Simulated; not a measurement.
# EuScO3, PBE: a self-consistent calculation at fixed positions

Program: an electronic-structure code (development build), plane waves with its own PAW datasets. The cell is a known structure type with other elements put in, then strained and with its atoms displaced. It was generated, and needn't be a real material.

## Input

Lengths are in Å, energies in eV and positions fractional. Keys for the starting density, mixing and convergence are left out.

```yaml
crystal:
  lattice:
    - [4.104091, 0.028764, 0.018369]
    - [0.028764, 4.101552, 0.009368]
    - [0.018369, 0.009368, 4.05087]
  atoms:
    - { symbol: Eu, position: [0.989692, 0.021237, 0.015744] }
    - { symbol: Sc, position: [0.521261, 0.530375, 0.536033] }
    - { symbol: O, position: [0.487487, 0.501526, 0.974097] }
    - { symbol: O, position: [0.052044, 0.453649, 0.470301] }
    - { symbol: O, position: [0.45112, 0.969918, 0.527603] }
kpoints:
  mp_grid: { grid: [5, 5, 5], shift: [0.0, 0.0, 0.5] }
magnetization:
  spin_polarized: false
scf:
  occupations: { method: fermi_dirac }
  lower_state_search: "off"
hamiltonian:
  pseudopotentials: { kind: paw }
  xc: pbe
basis:
  ecutwfc: 420
```

## Result

- Free energy: -12604.3721 eV per cell, -2520.8744 eV per atom (its zero depends on the PAW datasets)
- Energy extrapolated to zero smearing: -12603.9820 eV per cell
- Valence electrons: 46
- k-points at the start of the run: 63
- Spin: not polarised

Electrons near each atom are the smooth valence density's integral over a sphere (radii in Å: Eu 1.40, Sc 1.40, O 0.95). The spheres may overlap, only waves up to 11 Å⁻¹ are summed, and the values aren't ionic charges.

| Atom | Electrons |
|---|---|
| Eu 1 | 14.47 |
| Sc 2 | 11.04 |
| O 3 | 5.72 |
| O 4 | 5.64 |
| O 5 | 5.69 |

Long-wave Fourier components of the smooth valence density, as the integral over the cell of the density times exp(-iG·r), in electrons:

| h k l | d, Å | Re | Im |
|---|---|---|---|
| 1 0 0 | 4.104 | -1.21 | -1.90 |
| 0 1 0 | 4.101 | -1.07 | -0.60 |
| 0 0 1 | 4.051 | -0.99 | 1.36 |
| 1 1 0 | 2.921 | 11.3 | -4.34 |
| 1 0 1 | 2.896 | 10.8 | -2.37 |
| 0 1 1 | 2.889 | 9.77 | -3.35 |
| 1 -1 0 | 2.881 | 11.6 | 4.62 |
| 0 1 -1 | 2.876 | 11.3 | -0.46 |
| 1 0 -1 | 2.870 | 10.9 | 6.68 |
| 1 1 1 | 2.380 | 14.0 | 4.07 |
| 1 1 -1 | 2.359 | 12.6 | 1.88 |
| 1 -1 1 | 2.351 | 13.1 | 0.76 |
| 1 -1 -1 | 2.344 | 12.0 | -1.12 |
| 2 0 0 | 2.052 | 18.4 | 0.05 |

This state isn't known to be the ground state. Spin polarisation was switched off, and a magnetic state may lie much lower.
